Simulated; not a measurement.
# Cd3Nb, PBE with spin-orbit coupling: a self-consistent calculation at fixed positions

Program: an electronic-structure code (development build), plane waves with its own PAW datasets. The cell is strained, with displaced atoms. It was generated, and needn't be a real material.

## Input

Lengths are in Å, energies in eV and positions fractional. Keys for the starting density, mixing and convergence are left out.

```yaml
crystal:
  lattice:
    - [4.128442, 0.001084, 0.00302]
    - [0.001084, 4.165354, -0.008094]
    - [0.00302, -0.008094, 4.137345]
  atoms:
    - { symbol: Cd, position: [0.030949, 0.566965, 0.513193] }
    - { symbol: Cd, position: [0.494572, 0.983386, 0.502802] }
    - { symbol: Cd, position: [0.446578, 0.479813, 0.994282] }
    - { symbol: Nb, position: [0.998958, 0.036949, 0.992836] }
kpoints:
  mp_grid: { grid: [4, 4, 4], shift: [0.5, 0.5, 0.0] }
magnetization:
  noncollinear: true
  spin_orbit: true
scf:
  occupations: { method: fermi_dirac }
hamiltonian:
  pseudopotentials: { kind: paw_fr }
  xc: pbe
basis:
  ecutwfc: 420
```

## Result

- Free energy: -29323.0632 eV per cell, -7330.7658 eV per atom (its zero depends on the PAW datasets)
- Energy extrapolated to zero smearing: -29323.0292 eV per cell
- Valence electrons: 73
- k-points at the start of the run: 32
- Spin: spinor wavefunctions, with every site's spin moment under 0.01 μB

Electrons near each atom are the smooth valence density's integral over a sphere (radii in Å: Cd 1.40, Nb 1.40). The spheres may overlap, only waves up to 11 Å⁻¹ are summed, and the values aren't ionic charges.

| Atom | Electrons |
|---|---|
| Cd 1 | 19.11 |
| Cd 2 | 19.08 |
| Cd 3 | 19.10 |
| Nb 4 | 11.33 |

Long-wave Fourier components of the smooth valence density, as its integral over the cell times exp(-iG·r), in electrons:

| h k l | d, Å | Re | Im |
|---|---|---|---|
| 0 1 0 | 4.165 | -5.73 | 4.09 |
| 0 0 1 | 4.137 | -6.90 | 2.59 |
| 1 0 0 | 4.128 | -6.33 | -8.84 |
| 0 1 -1 | 2.941 | -7.55 | -9.04 |
| 1 1 0 | 2.933 | -5.71 | 10.2 |
| 1 -1 0 | 2.931 | -6.81 | 2.24 |
| 0 1 1 | 2.930 | -8.24 | -10.9 |
| 1 0 1 | 2.925 | -5.29 | -0.63 |
| 1 0 -1 | 2.920 | -6.05 | -2.02 |
| 1 -1 1 | 2.396 | 37.9 | 4.72 |
| 1 1 -1 | 2.395 | 35.7 | -0.65 |
| 1 1 1 | 2.391 | 34.4 | -1.38 |
| 1 -1 -1 | 2.388 | 37.7 | 5.68 |
| 0 2 0 | 2.083 | 28.8 | -4.54 |

This state isn't known to be the ground state.
